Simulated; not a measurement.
# Cd2Cl2O2H2, r2SCAN: a self-consistent calculation at fixed positions

Program: an electronic-structure code (development build), plane waves with its own PAW datasets. The cell matches entry 1010263 of the Crystallography Open Database, at 0.987 times its volume per atom.

## Input

Lengths are in Å, energies in eV and positions fractional. Keys for the starting density, mixing and convergence are left out.

```yaml
crystal:
  lattice:
    - [1.821983, 3.155765, 0.0]
    - [-1.821983, 3.155765, 0.0]
    - [0.0, 0.0, 10.22501]
  atoms:
    - { symbol: Cd, position: [0.3333, 0.3334, 0.0] }
    - { symbol: Cd, position: [0.6666, 0.6667, 0.5] }
    - { symbol: Cl, position: [0.3333, 0.3334, 0.337] }
    - { symbol: Cl, position: [0.6666, 0.6667, 0.837] }
    - { symbol: O, position: [0.0, 0.0, 0.1] }
    - { symbol: O, position: [0.0, 0.0, 0.6] }
    - { symbol: H, position: [0.0, 0.0, 0.0] }
    - { symbol: H, position: [0.0, 0.0, 0.5] }
kpoints:
  mp_grid: { grid: [6, 6, 2], shift: [0.0, 0.0, 0.5] }
magnetization:
  spin_polarized: false
scf:
  occupations: { method: fermi_dirac }
  lower_state_search: "off"
hamiltonian:
  pseudopotentials: { kind: paw }
  xc: r2scan
basis:
  ecutwfc: 500
```

## Result

- Free energy: -19874.4096 eV per cell, -2484.3012 eV per atom (its zero depends on the PAW datasets)
- Energy extrapolated to zero smearing: -19874.4096 eV per cell
- Valence electrons: 68
- k-points at the start of the run: 21
- Spin: not polarised

Electrons near each atom are the smooth valence density's integral over a sphere (radii in Å: Cd 1.40, Cl 1.28, O 0.95, H 0.66). The spheres may overlap, only waves up to 11 Å⁻¹ are summed, and the values aren't ionic charges.

| Atom | Electrons |
|---|---|
| Cd 1 | 18.66 |
| Cd 2 | 18.66 |
| Cl 3 | 6.22 |
| Cl 4 | 6.22 |
| O 5 | 5.74 |
| O 6 | 5.74 |
| H 7 | 1.00 |
| H 8 | 1.00 |

Long-wave Fourier components of the smooth valence density, as its integral over the cell times exp(-iG·r), in electrons:

| h k l | d, Å | Re | Im |
|---|---|---|---|
| 0 0 2 | 5.112 | 33.7 | -0.64 |
| 0 1 0 | 3.156 | -7.26 | 0.01 |
| 1 0 0 | 3.156 | -7.26 | -0.01 |
| 1 1 0 | 3.156 | -7.25 | 0.00 |
| 0 1 1 | 3.015 | -5.18 | -20.1 |
| 0 1 -1 | 3.015 | 5.17 | -20.1 |
| 1 0 1 | 3.015 | -5.17 | -20.1 |
| 1 0 -1 | 3.015 | 5.18 | -20.1 |
| 1 1 1 | 3.015 | 5.18 | 20.1 |
| 1 1 -1 | 3.015 | -5.18 | 20.1 |
| 0 1 2 | 2.685 | -7.57 | -10.5 |
| 0 1 -2 | 2.685 | -7.57 | 10.6 |
| 1 0 2 | 2.685 | -7.57 | -10.6 |
| 1 0 -2 | 2.685 | -7.57 | 10.5 |

This state isn't known to be the ground state.
